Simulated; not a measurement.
# Pd4Ba2Cd8, a composed functional: a self-consistent calculation at fixed positions

Program: an electronic-structure code (development build), plane waves with its own PAW datasets. The cell is a known structure type with other elements put in, then strained and with its atoms displaced. It was generated, and needn't be a real material.

## Input

Lengths are in Å, energies in eV and positions fractional. Keys for the starting density, mixing and convergence are left out.

```yaml
crystal:
  lattice:
    - [7.923171, -0.085558, 0.084595]
    - [-0.085558, 8.197119, -0.040399]
    - [0.045091, -0.021534, 4.270593]
  atoms:
    - { symbol: Pd, position: [0.284877, 0.281334, 0.982296] }
    - { symbol: Pd, position: [0.222612, 0.77772, 0.499767] }
    - { symbol: Pd, position: [0.72934, 0.733503, 0.033282] }
    - { symbol: Pd, position: [0.76973, 0.235856, 0.474081] }
    - { symbol: Ba, position: [0.004651, 0.005441, 0.991565] }
    - { symbol: Ba, position: [0.503935, 0.487277, 0.506488] }
    - { symbol: Cd, position: [0.842596, 0.413455, 0.998775] }
    - { symbol: Cd, position: [0.091976, 0.326538, 0.490593] }
    - { symbol: Cd, position: [0.156397, 0.590938, 0.004209] }
    - { symbol: Cd, position: [0.901639, 0.648615, 0.497394] }
    - { symbol: Cd, position: [0.350438, 0.079814, 0.523096] }
    - { symbol: Cd, position: [0.576215, 0.151091, 0.004667] }
    - { symbol: Cd, position: [0.649905, 0.908519, 0.495375] }
    - { symbol: Cd, position: [0.402082, 0.839391, 0.970053] }
kpoints:
  mp_grid: { grid: [3, 3, 4], shift: [0.0, 0.5, 0.5] }
magnetization:
  spin_polarized: false
scf:
  occupations: { method: fermi_dirac }
  lower_state_search: "off"
hamiltonian:
  pseudopotentials: { kind: paw }
  xc: { exchange: { pbe: 0.46, b88: 0.54 }, correlation: lyp }
basis:
  ecutwfc: 420
```

## Result

- Free energy: -105925.5116 eV per cell, -7566.1080 eV per atom (its zero depends on the PAW datasets)
- Energy extrapolated to zero smearing: -105925.4170 eV per cell
- Valence electrons: 252
- k-points at the start of the run: 18
- Spin: not polarised

Electrons near each atom are the smooth valence density's integral over a sphere (radii in Å: Pd 1.40, Ba 1.40, Cd 1.40). The spheres may overlap, only waves up to 11 Å⁻¹ are summed, and the values aren't ionic charges.

| Atom | Electrons |
|---|---|
| Pd 1 | 17.54 |
| Pd 2 | 17.54 |
| Pd 3 | 17.52 |
| Pd 4 | 17.51 |
| Ba 5 | 7.46 |
| Ba 6 | 7.48 |
| Cd 7 | 19.01 |
| Cd 8 | 18.99 |
| Cd 9 | 18.98 |
| Cd 10 | 19.00 |
| Cd 11 | 19.05 |
| Cd 12 | 19.04 |
| Cd 13 | 19.01 |
| Cd 14 | 19.05 |

Long-wave Fourier components of the smooth valence density, as its integral over the cell times exp(-iG·r), in electrons:

| h k l | d, Å | Re | Im |
|---|---|---|---|
| 0 1 0 | 8.195 | 0.83 | -0.22 |
| 1 0 0 | 7.920 | -3.22 | -1.13 |
| 1 -1 0 | 5.756 | -50.6 | -4.43 |
| 1 1 0 | 5.636 | -51.2 | -2.36 |
| 0 0 1 | 4.270 | -0.32 | -0.34 |
| 0 2 0 | 4.098 | -40.5 | 3.19 |
| 2 0 0 | 3.960 | -38.8 | 2.85 |
| 0 1 -1 | 3.802 | -17.2 | -2.49 |
| 1 0 1 | 3.792 | -5.48 | -6.73 |
| 0 1 1 | 3.772 | -16.5 | 4.53 |
| 1 0 -1 | 3.726 | -24.9 | 1.87 |
| 1 -2 0 | 3.671 | -1.78 | 3.19 |
| 1 2 0 | 3.609 | -1.51 | -0.87 |
| 2 -1 0 | 3.596 | 4.07 | 2.96 |

This state isn't known to be the ground state.
